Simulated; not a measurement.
# Co3B2Ce, PBE: a self-consistent calculation at fixed positions

Program: an electronic-structure code (development build), plane waves with its own PAW datasets. The cell is strained, with displaced atoms. It was generated, and needn't be a real material.

## Input

Lengths are in Å, energies in eV and positions fractional. Keys for the starting density, mixing and convergence are left out.

```yaml
crystal:
  lattice:
    - [2.656181, 4.348095, 0.075057]
    - [-2.444846, 4.226081, 0.03705]
    - [0.022814, 0.038853, 3.173512]
  atoms:
    - { symbol: Co, position: [0.485509, 0.524167, 0.528619] }
    - { symbol: Co, position: [0.487232, 0.04276, 0.57529] }
    - { symbol: Co, position: [0.966796, 0.466339, 0.535606] }
    - { symbol: B, position: [0.348329, 0.275825, 0.960962] }
    - { symbol: B, position: [0.646115, 0.698916, 0.976237] }
    - { symbol: Ce, position: [0.962295, 0.995332, 0.035029] }
kpoints:
  mp_grid: { grid: [4, 4, 6], shift: [0.0, 0.5, 0.0] }
magnetization:
  spin_polarized: false
scf:
  occupations: { method: fermi_dirac }
  lower_state_search: "off"
hamiltonian:
  pseudopotentials: { kind: paw }
  xc: pbe
basis:
  ecutwfc: 420
```

## Result

- Free energy: -22266.4401 eV per cell, -3711.0734 eV per atom (its zero depends on the PAW datasets)
- Energy extrapolated to zero smearing: -22266.3744 eV per cell
- Valence electrons: 69
- k-points at the start of the run: 48
- Spin: not polarised

Electrons near each atom are the smooth valence density's integral over a sphere (radii in Å: Co 1.39, B 1.15, Ce 1.40). The spheres may overlap, only waves up to 11 Å⁻¹ are summed, and the values aren't ionic charges.

| Atom | Electrons |
|---|---|
| Co 1 | 17.15 |
| Co 2 | 17.89 |
| Co 3 | 17.11 |
| B 4 | 3.62 |
| B 5 | 3.03 |
| Ce 6 | 9.58 |

Long-wave Fourier components of the smooth valence density, as its integral over the cell times exp(-iG·r), in electrons:

| h k l | d, Å | Re | Im |
|---|---|---|---|
| 1 0 0 | 4.476 | -10.1 | 2.30 |
| 0 1 0 | 4.289 | -8.24 | -4.63 |
| 1 1 0 | 4.282 | -8.61 | -2.43 |
| 0 0 1 | 3.172 | -29.1 | 10.8 |
| 1 0 1 | 2.619 | 13.0 | -5.64 |
| 1 1 1 | 2.580 | 11.2 | -2.45 |
| 1 0 -1 | 2.558 | 12.1 | 6.09 |
| 0 1 1 | 2.552 | 16.8 | 3.20 |
| 0 1 -1 | 2.550 | 13.2 | 3.70 |
| 1 -1 0 | 2.548 | -6.19 | -0.67 |
| 2 1 0 | 2.544 | -4.58 | -6.58 |
| 1 1 -1 | 2.519 | 10.3 | 10.4 |
| 1 2 0 | 2.441 | -7.57 | 15.1 |
| 2 0 0 | 2.238 | 31.7 | 8.87 |

This state isn't known to be the ground state.
